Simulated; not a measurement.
# Er4Mg2Ru6, r2SCAN: a self-consistent calculation at fixed positions

Program: an electronic-structure code (development build), plane waves with its own PAW datasets. The cell is a known structure type with other elements put in, at an estimated volume. It was generated, and needn't be a real material.

## Input

Lengths are in Å, energies in eV and positions fractional. Keys for the starting density, mixing and convergence are left out.

```yaml
crystal:
  lattice:
    - [6.162985, 0.0, 0.0]
    - [-3.081493, 5.337306, 0.0]
    - [0.0, 0.0, 9.81062]
  atoms:
    - { symbol: Er, position: [0.3333, 0.6667, 0.05962] }
    - { symbol: Er, position: [0.6666, 0.3333, 0.55962] }
    - { symbol: Er, position: [0.3333, 0.6667, 0.44038] }
    - { symbol: Er, position: [0.6667, 0.3334, 0.94038] }
    - { symbol: Mg, position: [0.0, 0.0, 0.0] }
    - { symbol: Mg, position: [0.0, 0.0, 0.5] }
    - { symbol: Ru, position: [0.8336, 0.6672, 0.25] }
    - { symbol: Ru, position: [0.1664, 0.8336, 0.75] }
    - { symbol: Ru, position: [0.3328, 0.1664, 0.25] }
    - { symbol: Ru, position: [0.1664, 0.3328, 0.75] }
    - { symbol: Ru, position: [0.8336, 0.1664, 0.25] }
    - { symbol: Ru, position: [0.6672, 0.8336, 0.75] }
kpoints:
  mp_grid: { grid: [4, 4, 2], shift: [0.0, 0.0, 0.0] }
magnetization:
  spin_polarized: false
scf:
  occupations: { method: fermi_dirac }
  lower_state_search: standard
hamiltonian:
  pseudopotentials: { kind: paw }
  xc: r2scan
basis:
  ecutwfc: 500
```

## Result

- Free energy: -87575.8195 eV per cell, -7297.9850 eV per atom (its zero depends on the PAW datasets)
- Energy extrapolated to zero smearing: -87574.7414 eV per cell
- Valence electrons: 204
- k-points at the start of the run: 14
- Spin: not polarised

Electrons near each atom are the smooth valence density's integral over a sphere (radii in Å: Er 1.40, Mg 1.40, Ru 1.40). The spheres may overlap, only waves up to 11 Å⁻¹ are summed, and the values aren't ionic charges.

| Atom | Electrons |
|---|---|
| Er 1 | 19.79 |
| Er 2 | 19.79 |
| Er 3 | 19.79 |
| Er 4 | 19.79 |
| Mg 5 | 8.85 |
| Mg 6 | 8.85 |
| Ru 7 | 14.65 |
| Ru 8 | 14.65 |
| Ru 9 | 14.65 |
| Ru 10 | 14.65 |
| Ru 11 | 14.65 |
| Ru 12 | 14.65 |

Long-wave Fourier components of the smooth valence density, as its integral over the cell times exp(-iG·r), in electrons:

| h k l | d, Å | Re | Im |
|---|---|---|---|
| 0 1 0 | 5.337 | -6.38 | 0.01 |
| 1 0 0 | 5.337 | -6.38 | -0.01 |
| 1 -1 0 | 5.337 | -6.39 | -0.01 |
| 0 0 2 | 4.905 | -8.63 | 0.00 |
| 0 1 1 | 4.688 | 0.51 | 0.00 |
| 0 1 -1 | 4.688 | -0.53 | 0.01 |
| 1 0 1 | 4.688 | -0.51 | 0.00 |
| 1 0 -1 | 4.688 | 0.53 | 0.01 |
| 1 -1 1 | 4.688 | 0.52 | 0.01 |
| 1 -1 -1 | 4.688 | -0.52 | -0.01 |
| 0 1 2 | 3.612 | -19.5 | 0.00 |
| 0 1 -2 | 3.612 | -19.5 | 0.01 |
| 1 0 2 | 3.612 | -19.5 | 0.00 |
| 1 0 -2 | 3.612 | -19.5 | -0.01 |

This state isn't known to be the ground state.
